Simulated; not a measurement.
# PF2Fe, r2SCAN +U: a self-consistent calculation at fixed positions

Program: an electronic-structure code (development build), plane waves with its own PAW datasets. The cell is a known structure type with other elements put in, then strained and with its atoms displaced. It was generated, and needn't be a real material.

## Input

Lengths are in Å, energies in eV and positions fractional. Keys for the starting density, mixing and convergence are left out.

```yaml
crystal:
  lattice:
    - [3.095388, 0.060233, -0.039755]
    - [-1.495531, 2.585719, -0.03007]
    - [-1.611366, 0.724228, 6.39104]
  atoms:
    - { symbol: P, position: [0.970427, 0.998179, 0.997389] }
    - { symbol: F, position: [0.053932, 0.844009, 0.31185] }
    - { symbol: F, position: [0.887666, 0.120037, 0.658112] }
    - { symbol: Fe, position: [0.541747, 0.568727, 0.49584] }
kpoints:
  mp_grid: { grid: [7, 7, 3], shift: [0.0, 0.0, 0.0] }
magnetization:
  spin_polarized: true
scf:
  occupations: { method: tetrahedron }
hamiltonian:
  pseudopotentials: { kind: paw }
  xc: r2scan
  hubbard:
    projectors: all-electron-ortho-atomic
    sites: [{ species: Fe, l: d, u_eff: 3.96 }]
basis:
  ecutwfc: 500
```

## Result

- Free energy: -6860.8726 eV per cell, -1715.2181 eV per atom (its zero depends on the PAW datasets)
- Valence electrons: 35
- k-points at the start of the run: 74
- Spin: collinear
- Total spin moment of the cell: about 3.7 μB

Electrons near each atom are the smooth valence density's integral over a sphere (radii in Å: P 1.39, F 0.96, Fe 1.40). The spheres may overlap, only waves up to 11 Å⁻¹ are summed, and the values aren't ionic charges. The spin moments are the program's own, from other spheres that don't overlap.

| Atom | Electrons | Spin moment, μB |
|---|---|---|
| P 1 | 4.08 | -0.02 |
| F 2 | 6.79 | 0.05 |
| F 3 | 6.81 | 0.07 |
| Fe 4 | 15.70 | 3.09 |

Eigenvalues of the Hubbard occupation matrices (spin up; spin down):

- Fe 4 3d: 0.99 0.99 1.00 1.00 1.00; 0.03 0.05 0.07 0.31 0.99

Long-wave Fourier components of the smooth valence density, as its integral over the cell times exp(-iG·r), in electrons:

| h k l | d, Å | Re | Im |
|---|---|---|---|
| 0 0 1 | 6.383 | -16.6 | -0.88 |
| 0 0 2 | 3.192 | 7.63 | -0.48 |
| 1 0 0 | 2.666 | -0.59 | 4.59 |
| 1 0 -1 | 2.634 | 11.5 | -2.81 |
| 0 1 0 | 2.602 | -2.01 | 5.10 |
| 1 -1 -1 | 2.594 | -1.45 | -1.54 |
| 1 -1 0 | 2.523 | 12.7 | 2.03 |
| 0 1 1 | 2.498 | 13.8 | -3.23 |
| 0 1 -1 | 2.330 | 0.36 | -4.48 |
| 1 0 1 | 2.317 | 2.62 | -4.30 |
| 1 -1 -2 | 2.299 | 1.89 | 2.19 |
| 1 0 -2 | 2.255 | -16.4 | 3.05 |
| 1 -1 1 | 2.159 | -16.6 | -3.02 |
| 0 0 3 | 2.128 | -0.19 | 1.73 |

This state isn't known to be the ground state.
